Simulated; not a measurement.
# RbSe, PBE: a self-consistent calculation at fixed positions

Program: an electronic-structure code (development build), plane waves with its own PAW datasets. The cell is a known structure type with other elements put in, at an estimated volume. It was generated, and needn't be a real material.

## Input

Lengths are in Å, energies in eV and positions fractional. Keys for the starting density, mixing and convergence are left out.

```yaml
crystal:
  lattice:
    - [0.0, 3.261452, 3.261452]
    - [3.261452, 0.0, 3.261452]
    - [3.261452, 3.261452, 0.0]
  atoms:
    - { symbol: Rb, position: [0.0, 0.0, 0.0] }
    - { symbol: Se, position: [0.5, 0.5, 0.5] }
kpoints:
  mp_grid: { grid: [5, 5, 5], shift: [0.0, 0.0, 0.0] }
magnetization:
  spin_polarized: false
scf:
  occupations: { method: fermi_dirac }
  lower_state_search: "off"
hamiltonian:
  pseudopotentials: { kind: paw }
  xc: pbe
basis:
  ecutwfc: 420
```

## Result

- Free energy: -8737.1292 eV per cell, -4368.5646 eV per atom (its zero depends on the PAW datasets)
- Energy extrapolated to zero smearing: -8737.0526 eV per cell
- Valence electrons: 25
- k-points at the start of the run: 10
- Spin: not polarised

Electrons near each atom are the smooth valence density's integral over a sphere (radii in Å: Rb 1.40, Se 1.40). The spheres may overlap, only waves up to 11 Å⁻¹ are summed, and the values aren't ionic charges.

| Atom | Electrons |
|---|---|
| Rb 1 | 7.53 |
| Se 2 | 14.76 |

Long-wave Fourier components of the smooth valence density, as the integral over the cell of the density times exp(-iG·r), in electrons:

| h k l | d, Å | Re | Im |
|---|---|---|---|
| 0 0 1 | 3.766 | -7.06 | 0.00 |
| 0 1 0 | 3.766 | -7.06 | 0.00 |
| 1 0 0 | 3.766 | -7.06 | 0.00 |
| 1 1 1 | 3.766 | -7.06 | 0.00 |
| 0 1 1 | 3.261 | 16.1 | 0.00 |
| 1 0 1 | 3.261 | 16.1 | 0.00 |
| 1 1 0 | 3.261 | 16.1 | 0.00 |
| 0 1 -1 | 2.306 | 11.5 | 0.00 |
| 1 0 -1 | 2.306 | 11.5 | 0.00 |
| 1 1 2 | 2.306 | 11.5 | 0.00 |
| 1 2 1 | 2.306 | 11.5 | 0.00 |
| 1 -1 0 | 2.306 | 11.5 | 0.00 |
| 2 1 1 | 2.306 | 11.5 | 0.00 |
| 0 2 1 | 1.967 | -5.86 | 0.00 |

This state isn't known to be the ground state.
